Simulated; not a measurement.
# Nd2Sb4Cu2, PBE: a self-consistent calculation at fixed positions

Program: an electronic-structure code (development build), plane waves with its own PAW datasets. The cell is strained, with displaced atoms. It was generated, and needn't be a real material.

## Input

Lengths are in Å, energies in eV and positions fractional. Keys for the starting density, mixing and convergence are left out.

```yaml
crystal:
  lattice:
    - [4.418354, 0.009325, -0.002411]
    - [0.009325, 4.344019, -0.046016]
    - [-0.005657, -0.107997, 10.176518]
  atoms:
    - { symbol: Nd, position: [0.247237, 0.258128, 0.252577], spin: 3.0 }
    - { symbol: Nd, position: [0.74052, 0.756682, 0.747735], spin: -3.0 }
    - { symbol: Sb, position: [0.244955, 0.251645, 0.658094] }
    - { symbol: Sb, position: [0.757463, 0.752943, 0.340672] }
    - { symbol: Sb, position: [0.755902, 0.257005, 0.496904] }
    - { symbol: Sb, position: [0.250204, 0.746115, 0.508684] }
    - { symbol: Cu, position: [0.738711, 0.255253, 0.999128], spin: 1.0 }
    - { symbol: Cu, position: [0.258506, 0.74102, 0.002599], spin: -1.0 }
kpoints:
  mp_grid: { grid: [4, 4, 2], shift: [0.5, 0.5, 0.5] }
magnetization:
  spin_polarized: true
scf:
  occupations: { method: fermi_dirac, width: 0.0697 }
hamiltonian:
  pseudopotentials: { kind: paw }
  xc: pbe
basis:
  ecutwfc: 420
```

## Result

- Free energy: -53845.1450 eV per cell, -6730.6431 eV per atom (its zero depends on the PAW datasets)
- Energy extrapolated to zero smearing: -53845.0647 eV per cell
- Valence electrons: 126
- k-points at the start of the run: 16
- Spin: collinear
- Total spin moment of the cell: about 0.0 μB

Electrons near each atom are the smooth valence density's integral over a sphere (radii in Å: Nd 1.40, Sb 1.40, Cu 1.40). The spheres may overlap, only waves up to 11 Å⁻¹ are summed, and the values aren't ionic charges. The spin moments are the program's own, from other spheres that don't overlap.

| Atom | Electrons | Spin moment, μB |
|---|---|---|
| Nd 1 | 11.58 | 3.36 |
| Nd 2 | 11.59 | -3.35 |
| Sb 3 | 13.46 | 0.01 |
| Sb 4 | 13.41 | -0.01 |
| Sb 5 | 13.51 | 0.00 |
| Sb 6 | 13.52 | 0.00 |
| Cu 7 | 18.08 | 0.00 |
| Cu 8 | 18.08 | 0.00 |

Long-wave Fourier components of the smooth valence density, as its integral over the cell times exp(-iG·r), in electrons:

| h k l | d, Å | Re | Im |
|---|---|---|---|
| 0 0 1 | 10.175 | -7.04 | 0.23 |
| 0 0 2 | 5.087 | 27.8 | -1.26 |
| 1 0 0 | 4.418 | -1.16 | -0.03 |
| 0 1 0 | 4.343 | -2.26 | 0.01 |
| 1 0 -1 | 4.054 | -3.92 | 0.90 |
| 1 0 1 | 4.051 | -1.82 | -0.78 |
| 0 1 -1 | 4.026 | -0.95 | -0.51 |
| 0 1 1 | 3.964 | -0.45 | 0.63 |
| 0 0 3 | 3.392 | 31.5 | 0.77 |
| 0 1 -2 | 3.338 | 12.8 | -0.45 |
| 1 0 -2 | 3.338 | 17.4 | -0.28 |
| 1 0 2 | 3.334 | -20.6 | 0.11 |
| 0 1 2 | 3.269 | -16.6 | 0.05 |
| 1 1 0 | 3.104 | 15.8 | 0.58 |

This state isn't known to be the ground state. An open f shell has many self-consistent states, and a run often ends in a higher one.
